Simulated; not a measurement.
# Ni6P2, r2SCAN: a self-consistent calculation at fixed positions

Program: an electronic-structure code (development build), plane waves with its own PAW datasets. The cell is a known structure type with other elements put in, at an estimated volume. It was generated, and needn't be a real material.

## Input

Lengths are in Å, energies in eV and positions fractional. Keys for the starting density, mixing and convergence are left out.

```yaml
crystal:
  lattice:
    - [3.972625, 0.0, 0.0]
    - [-1.986312, 3.440398, 0.0]
    - [0.0, 0.0, 6.976364]
  atoms:
    - { symbol: Ni, position: [0.0, 0.0, 0.2], spin: 2.0 }
    - { symbol: Ni, position: [0.0, 0.0, 0.8], spin: 2.0 }
    - { symbol: P, position: [0.3333, 0.6667, 0.29] }
    - { symbol: P, position: [0.6667, 0.3333, 0.71] }
    - { symbol: Ni, position: [0.3333, 0.6667, 0.58], spin: 2.0 }
    - { symbol: Ni, position: [0.6667, 0.3333, 0.42], spin: -2.0 }
    - { symbol: Ni, position: [0.3333, 0.6667, 0.96], spin: -2.0 }
    - { symbol: Ni, position: [0.6667, 0.3333, 0.04], spin: -2.0 }
kpoints:
  mp_grid: { grid: [5, 5, 3], shift: [0.0, 0.0, 0.0] }
magnetization:
  spin_polarized: true
scf:
  occupations: { method: fermi_dirac }
hamiltonian:
  pseudopotentials: { kind: paw }
  xc: r2scan
basis:
  ecutwfc: 500
```

## Result

- Free energy: -36591.8632 eV per cell, -4573.9829 eV per atom (its zero depends on the PAW datasets)
- Energy extrapolated to zero smearing: -36591.7593 eV per cell
- Valence electrons: 118
- k-points at the start of the run: 24
- Spin: collinear
- Total spin moment of the cell: about -0.5 μB

Electrons near each atom are the smooth valence density's integral over a sphere (radii in Å: Ni 1.38, P 1.39). The spheres may overlap, only waves up to 11 Å⁻¹ are summed, and the values aren't ionic charges. The spin moments are the program's own, from other spheres that don't overlap.

| Atom | Electrons | Spin moment, μB |
|---|---|---|
| Ni 1 | 17.75 | -0.03 |
| Ni 2 | 17.75 | -0.03 |
| P 3 | 5.14 | 0.00 |
| P 4 | 5.14 | 0.00 |
| Ni 5 | 18.05 | 0.02 |
| Ni 6 | 18.05 | 0.02 |
| Ni 7 | 17.84 | -0.23 |
| Ni 8 | 17.84 | -0.23 |

Long-wave Fourier components of the smooth valence density, as the integral over the cell of the density times exp(-iG·r), in electrons:

| h k l | d, Å | Re | Im |
|---|---|---|---|
| 0 0 1 | 6.976 | 11.6 | 0.00 |
| 0 0 2 | 3.488 | 13.7 | 0.00 |
| 1 0 0 | 3.440 | -2.20 | 0.00 |
| 0 1 0 | 3.440 | -2.20 | 0.00 |
| 1 -1 0 | 3.440 | -2.23 | 0.00 |
| 1 0 1 | 3.086 | 22.1 | 0.00 |
| 1 0 -1 | 3.086 | -6.59 | 0.00 |
| 0 1 1 | 3.086 | -6.59 | 0.00 |
| 0 1 -1 | 3.086 | 22.1 | 0.00 |
| 1 -1 1 | 3.086 | -6.58 | 0.00 |
| 1 -1 -1 | 3.086 | 22.1 | 0.00 |
| 1 0 2 | 2.449 | -42.9 | 0.00 |
| 1 0 -2 | 2.449 | -29.3 | 0.00 |
| 0 1 2 | 2.449 | -29.3 | 0.00 |

This state isn't known to be the ground state.
